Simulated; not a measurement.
# Ru2Ti2O6, a composed functional: a self-consistent calculation at fixed positions

Program: an electronic-structure code (development build), plane waves with its own PAW datasets. The cell is a known structure type with other elements put in, then strained and with its atoms displaced. It was generated, and needn't be a real material.

## Input

Lengths are in Å, energies in eV and positions fractional. Keys for the starting density, mixing and convergence are left out.

```yaml
crystal:
  lattice:
    - [2.58283, 4.316399, 0.047594]
    - [-2.585478, 4.317928, 0.040269]
    - [-2.577882, 1.486315, 4.614662]
  atoms:
    - { symbol: Ru, position: [0.35397, 0.288118, 0.066487] }
    - { symbol: Ru, position: [0.640037, 0.711071, 0.936705] }
    - { symbol: Ti, position: [0.144583, 0.712777, 0.435443] }
    - { symbol: Ti, position: [0.861449, 0.285239, 0.570132] }
    - { symbol: O, position: [0.560778, 0.212615, 0.740025] }
    - { symbol: O, position: [0.235759, 0.821467, 0.744528] }
    - { symbol: O, position: [0.955297, 0.476529, 0.739777] }
    - { symbol: O, position: [0.428823, 0.79557, 0.257732] }
    - { symbol: O, position: [0.774041, 0.176402, 0.262628] }
    - { symbol: O, position: [0.050521, 0.51501, 0.261115] }
kpoints:
  mp_grid: { grid: [3, 3, 2], shift: [0, 0, 0] }
magnetization:
  spin_polarized: false
scf:
  occupations: { method: cold, width: 0.0186 }
hamiltonian:
  pseudopotentials: { kind: paw }
  xc: { exchange: pbe, correlation: pbe, exx: { coeff: 0.116 } }
basis:
  ecutwfc: 420
```

## Result

The hybrid ran on the mesh above. Its free energy and density were then corrected to a 4×5×4 mesh, by adding the change that a PBE run showed between the two meshes.

- Free energy: -20164.6674 eV per cell, -2016.4667 eV per atom (its zero depends on the PAW datasets)
- Valence electrons: 92
- k-points at the start of the run: 10
- Spin: not polarised

Electrons near each atom are the smooth valence density's integral over a sphere (radii in Å: Ru 1.40, Ti 1.40, O 0.95). The spheres may overlap, only waves up to 11 Å⁻¹ are summed, and the values aren't ionic charges.

| Atom | Electrons |
|---|---|
| Ru 1 | 15.38 |
| Ru 2 | 15.39 |
| Ti 3 | 12.10 |
| Ti 4 | 12.08 |
| O 5 | 5.80 |
| O 6 | 5.81 |
| O 7 | 5.81 |
| O 8 | 5.81 |
| O 9 | 5.79 |
| O 10 | 5.79 |

Long-wave Fourier components of the smooth valence density, as its integral over the cell times exp(-iG·r), in electrons:

| h k l | d, Å | Re | Im |
|---|---|---|---|
| 0 0 1 | 4.603 | 4.37 | 0.07 |
| 1 0 0 | 4.237 | -2.25 | -1.03 |
| 0 1 1 | 4.233 | -1.69 | 0.01 |
| 1 1 0 | 4.096 | -1.92 | -0.74 |
| 0 1 0 | 3.719 | -12.1 | -0.35 |
| 1 0 -1 | 3.709 | -13.2 | 0.02 |
| 1 1 1 | 3.694 | -11.9 | -0.18 |
| 1 0 1 | 2.741 | -25.2 | -0.20 |
| 0 1 2 | 2.735 | -24.8 | 0.92 |
| 1 1 -1 | 2.670 | -24.5 | -0.55 |
| 1 -1 -1 | 2.584 | 18.5 | 0.13 |
| 1 2 1 | 2.515 | 16.9 | 0.03 |
| 2 1 0 | 2.514 | 16.7 | 0.23 |
| 1 1 2 | 2.348 | -1.05 | 0.63 |

This state isn't known to be the ground state.
